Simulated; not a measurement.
# Cu5Tb, PBE: a self-consistent calculation at fixed positions

Program: an electronic-structure code (development build), plane waves with its own PAW datasets. The cell is a known structure type with other elements put in, at an estimated volume. It was generated, and needn't be a real material.

## Input

Lengths are in Å, energies in eV and positions fractional. Keys for the starting density, mixing and convergence are left out.

```yaml
crystal:
  lattice:
    - [0.0, 3.520993, 3.520993]
    - [3.520993, 0.0, 3.520993]
    - [3.520993, 3.520993, 0.0]
  atoms:
    - { symbol: Cu, position: [0.625, 0.625, 0.625] }
    - { symbol: Cu, position: [0.125, 0.625, 0.625] }
    - { symbol: Cu, position: [0.625, 0.625, 0.125] }
    - { symbol: Cu, position: [0.625, 0.125, 0.625] }
    - { symbol: Tb, position: [0.0, 0.0, 0.0] }
    - { symbol: Cu, position: [0.25, 0.25, 0.25] }
kpoints:
  mp_grid: { grid: [5, 5, 5], shift: [0.0, 0.0, 0.0] }
magnetization:
  spin_polarized: false
scf:
  occupations: { method: fermi_dirac, width: 0.0589 }
  lower_state_search: "off"
hamiltonian:
  pseudopotentials: { kind: paw }
  xc: pbe
basis:
  ecutwfc: 420
```

## Result

- Free energy: -43065.0693 eV per cell, -7177.5116 eV per atom (its zero depends on the PAW datasets)
- Energy extrapolated to zero smearing: -43064.8476 eV per cell
- Valence electrons: 114
- k-points at the start of the run: 10
- Spin: not polarised

Electrons near each atom are the smooth valence density's integral over a sphere (radii in Å: Cu 1.40, Tb 1.40). The spheres may overlap, only waves up to 11 Å⁻¹ are summed, and the values aren't ionic charges.

| Atom | Electrons |
|---|---|
| Cu 1 | 18.73 |
| Cu 2 | 18.73 |
| Cu 3 | 18.73 |
| Cu 4 | 18.73 |
| Tb 5 | 16.79 |
| Cu 6 | 18.14 |

Long-wave Fourier components of the smooth valence density, as its integral over the cell times exp(-iG·r), in electrons:

| h k l | d, Å | Re | Im |
|---|---|---|---|
| 0 0 1 | 4.066 | -8.89 | 6.73 |
| 0 1 0 | 4.066 | -8.89 | 6.73 |
| 1 0 0 | 4.066 | -8.89 | 6.73 |
| 1 1 1 | 4.066 | -8.89 | -6.73 |
| 0 1 1 | 3.521 | -2.56 | 0.00 |
| 1 0 1 | 3.521 | -2.56 | 0.00 |
| 1 1 0 | 3.521 | -2.56 | 0.00 |
| 0 1 -1 | 2.490 | 23.1 | 0.00 |
| 1 0 -1 | 2.490 | 23.1 | 0.00 |
| 1 1 2 | 2.490 | 23.1 | 0.00 |
| 1 2 1 | 2.490 | 23.1 | 0.00 |
| 1 -1 0 | 2.490 | 23.1 | 0.00 |
| 2 1 1 | 2.490 | 23.1 | 0.00 |
| 0 1 2 | 2.123 | 25.1 | 28.6 |

This state isn't known to be the ground state.
